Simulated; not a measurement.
# I2As2S6, r2SCAN: a self-consistent calculation at fixed positions

Program: an electronic-structure code (development build), plane waves with its own PAW datasets. The cell is a known structure type with other elements put in, then strained and with its atoms displaced. It was generated, and needn't be a real material.

## Input

Lengths are in Å, energies in eV and positions fractional. Keys for the starting density, mixing and convergence are left out.

```yaml
crystal:
  lattice:
    - [6.427957, 4.112863, -0.060736]
    - [6.262345, -3.850143, 0.057057]
    - [4.335281, 0.178936, -5.997086]
  atoms:
    - { symbol: I, position: [0.242148, 0.779901, 0.98538] }
    - { symbol: I, position: [0.767105, 0.230248, 0.997185] }
    - { symbol: As, position: [0.14063, 0.165418, 0.399037] }
    - { symbol: As, position: [0.829602, 0.851274, 0.619319] }
    - { symbol: S, position: [0.789655, 0.233405, 0.497398] }
    - { symbol: S, position: [0.215371, 0.771775, 0.507277] }
    - { symbol: S, position: [0.204693, 0.169302, 0.676226] }
    - { symbol: S, position: [0.811104, 0.800331, 0.310715] }
    - { symbol: S, position: [0.30764, 0.301154, 0.091347] }
    - { symbol: S, position: [0.683457, 0.68679, 0.928155] }
kpoints:
  mp_grid: { grid: [3, 3, 3], shift: [0.5, 0.0, 0.0] }
magnetization:
  spin_polarized: false
scf:
  occupations: { method: methfessel_paxton, width: 0.1473 }
  lower_state_search: "off"
hamiltonian:
  pseudopotentials: { kind: paw }
  xc: r2scan
basis:
  ecutwfc: 500
```

## Result

- Free energy: -30214.0889 eV per cell, -3021.4089 eV per atom (its zero depends on the PAW datasets)
- Energy extrapolated to zero smearing: -30214.0848 eV per cell
- Valence electrons: 100
- k-points at the start of the run: 14
- Spin: not polarised

Electrons near each atom are the smooth valence density's integral over a sphere (radii in Å: I 1.40, As 1.40, S 1.32). The spheres may overlap, only waves up to 11 Å⁻¹ are summed, and the values aren't ionic charges.

| Atom | Electrons |
|---|---|
| I 1 | 14.92 |
| I 2 | 14.95 |
| As 3 | 14.53 |
| As 4 | 14.30 |
| S 5 | 5.21 |
| S 6 | 5.10 |
| S 7 | 5.09 |
| S 8 | 4.96 |
| S 9 | 5.53 |
| S 10 | 5.48 |

Long-wave Fourier components of the smooth valence density, as its integral over the cell times exp(-iG·r), in electrons:

| h k l | d, Å | Re | Im |
|---|---|---|---|
| 1 0 0 | 6.342 | 19.0 | 1.05 |
| 0 1 0 | 6.243 | 20.9 | -0.69 |
| 1 1 1 | 6.011 | 17.5 | 1.19 |
| 0 0 1 | 5.994 | 3.65 | 2.16 |
| 1 0 1 | 5.551 | -23.9 | -0.51 |
| 0 1 1 | 5.290 | -23.3 | 3.65 |
| 1 1 0 | 5.141 | 13.7 | -3.09 |
| 1 -1 0 | 3.978 | 6.48 | 2.15 |
| 2 1 1 | 3.798 | 19.3 | 1.43 |
| 0 1 -1 | 3.746 | 0.64 | -0.69 |
| 1 0 -1 | 3.703 | -4.44 | 0.93 |
| 1 1 2 | 3.697 | 49.9 | -0.74 |
| 1 2 1 | 3.671 | 25.2 | -0.94 |
| 2 0 1 | 3.394 | -18.7 | -1.39 |

This state isn't known to be the ground state.
